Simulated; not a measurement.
# Pd4In2Sr4, a composed functional: a self-consistent calculation at fixed positions

Program: an electronic-structure code (development build), plane waves with its own PAW datasets. The cell is a known structure type with other elements put in, then strained and with its atoms displaced. It was generated, and needn't be a real material.

## Input

Lengths are in Å, energies in eV and positions fractional. Keys for the starting density, mixing and convergence are left out.

```yaml
crystal:
  lattice:
    - [5.357649, 3.001345, 0.102852]
    - [5.35036, -2.988851, 0.135151]
    - [1.785432, 0.045896, -8.265387]
  atoms:
    - { symbol: Pd, position: [0.282236, 0.001255, 0.991326] }
    - { symbol: Pd, position: [0.995104, 0.736246, 0.502931] }
    - { symbol: Pd, position: [0.733215, 0.005795, 0.002083] }
    - { symbol: Pd, position: [0.999445, 0.277685, 0.484334] }
    - { symbol: In, position: [0.115029, 0.883394, 0.751412] }
    - { symbol: In, position: [0.861879, 0.138566, 0.248516] }
    - { symbol: Sr, position: [0.491201, 0.21115, 0.644829] }
    - { symbol: Sr, position: [0.791739, 0.502297, 0.853468] }
    - { symbol: Sr, position: [0.504046, 0.797987, 0.355342] }
    - { symbol: Sr, position: [0.215521, 0.492104, 0.147654] }
kpoints:
  mp_grid: { grid: [4, 4, 2], shift: [0.0, 0.5, 0.5] }
magnetization:
  spin_polarized: false
scf:
  occupations: { method: methfessel_paxton, width: 0.044 }
  lower_state_search: "off"
hamiltonian:
  pseudopotentials: { kind: paw }
  xc: { exchange: { pbe: 0.68, rpw86: 0.32 }, correlation: vwn5 }
basis:
  ecutwfc: 420
```

## Result

- Free energy: -53903.6848 eV per cell, -5390.3685 eV per atom (its zero depends on the PAW datasets)
- Energy extrapolated to zero smearing: -53903.6846 eV per cell
- Valence electrons: 138
- k-points at the start of the run: 16
- Spin: not polarised

Electrons near each atom are the smooth valence density's integral over a sphere (radii in Å: Pd 1.40, In 1.40, Sr 1.40). The spheres may overlap, only waves up to 11 Å⁻¹ are summed, and the values aren't ionic charges.

| Atom | Electrons |
|---|---|
| Pd 1 | 17.28 |
| Pd 2 | 17.29 |
| Pd 3 | 17.31 |
| Pd 4 | 17.30 |
| In 5 | 11.58 |
| In 6 | 11.58 |
| Sr 7 | 8.05 |
| Sr 8 | 8.05 |
| Sr 9 | 8.06 |
| Sr 10 | 8.05 |

Long-wave Fourier components of the smooth valence density, as its integral over the cell times exp(-iG·r), in electrons:

| h k l | d, Å | Re | Im |
|---|---|---|---|
| 0 0 1 | 8.303 | 0.05 | -0.69 |
| 1 1 0 | 5.258 | 4.02 | 0.58 |
| 1 0 0 | 5.205 | 30.1 | 1.55 |
| 0 1 0 | 5.205 | 31.2 | -1.91 |
| 1 1 1 | 4.880 | 0.09 | 0.23 |
| 1 0 1 | 4.630 | -18.8 | -0.20 |
| 0 1 1 | 4.587 | 17.2 | 0.58 |
| 0 1 -1 | 4.251 | 29.2 | -2.52 |
| 1 0 -1 | 4.219 | -28.8 | -0.07 |
| 0 0 2 | 4.151 | 31.1 | 3.48 |
| 1 1 -1 | 4.105 | 1.23 | -0.07 |
| 1 1 2 | 3.607 | 2.21 | -0.37 |
| 1 0 2 | 3.422 | 3.25 | 2.00 |
| 0 1 2 | 3.388 | 5.32 | 1.64 |

This state isn't known to be the ground state.
